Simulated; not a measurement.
# Mo2Ge2Nd2, r2SCAN: a self-consistent calculation at fixed positions

Program: an electronic-structure code (development build), plane waves with its own PAW datasets. The cell is a known structure type with other elements put in, at an estimated volume. It was generated, and needn't be a real material.

## Input

Lengths are in Å, energies in eV and positions fractional. Keys for the starting density, mixing and convergence are left out.

```yaml
crystal:
  lattice:
    - [4.183349, 0.0, 0.0]
    - [0.0, 4.183349, 0.0]
    - [0.0, 0.0, 7.975845]
  atoms:
    - { symbol: Mo, position: [0.75, 0.25, 0.0] }
    - { symbol: Mo, position: [0.25, 0.75, 0.0] }
    - { symbol: Ge, position: [0.25, 0.25, 0.225] }
    - { symbol: Ge, position: [0.75, 0.75, 0.775] }
    - { symbol: Nd, position: [0.25, 0.25, 0.652] }
    - { symbol: Nd, position: [0.75, 0.75, 0.348] }
kpoints:
  mp_grid: { grid: [4, 4, 3], shift: [0.5, 0.5, 0.5] }
magnetization:
  spin_polarized: false
scf:
  occupations: { method: fermi_dirac }
  lower_state_search: standard
hamiltonian:
  pseudopotentials: { kind: paw }
  xc: r2scan
basis:
  ecutwfc: 500
```

## Result

- Free energy: -33228.0052 eV per cell, -5538.0009 eV per atom (its zero depends on the PAW datasets)
- Energy extrapolated to zero smearing: -33227.6075 eV per cell
- Valence electrons: 84
- k-points at the start of the run: 24 (the crystal's symmetry wasn't imposed)
- Spin: not polarised

Electrons near each atom are the smooth valence density's integral over a sphere (radii in Å: Mo 1.40, Ge 1.40, Nd 1.40). The spheres may overlap, only waves up to 11 Å⁻¹ are summed, and the values aren't ionic charges.

| Atom | Electrons |
|---|---|
| Mo 1 | 12.43 |
| Mo 2 | 12.43 |
| Ge 3 | 13.14 |
| Ge 4 | 13.14 |
| Nd 5 | 11.52 |
| Nd 6 | 11.52 |

Long-wave Fourier components of the smooth valence density, as its integral over the cell times exp(-iG·r), in electrons:

| h k l | d, Å | Re | Im |
|---|---|---|---|
| 0 0 1 | 7.976 | 15.4 | 0.00 |
| 0 0 2 | 3.988 | -7.66 | 0.00 |
| 0 1 1 | 3.705 | -8.01 | 0.00 |
| 0 1 -1 | 3.705 | 8.01 | 0.00 |
| 1 0 1 | 3.705 | -8.00 | 0.00 |
| 1 0 -1 | 3.705 | 8.00 | 0.00 |
| 1 1 0 | 2.958 | -16.9 | 0.00 |
| 1 -1 0 | 2.958 | 16.9 | 0.00 |
| 0 1 2 | 2.886 | -17.4 | 0.00 |
| 0 1 -2 | 2.886 | 17.4 | 0.00 |
| 1 0 2 | 2.886 | -17.4 | 0.00 |
| 1 0 -2 | 2.886 | 17.4 | 0.00 |
| 1 1 1 | 2.773 | 17.9 | 0.00 |
| 1 1 -1 | 2.773 | 17.9 | 0.00 |

This state isn't known to be the ground state.
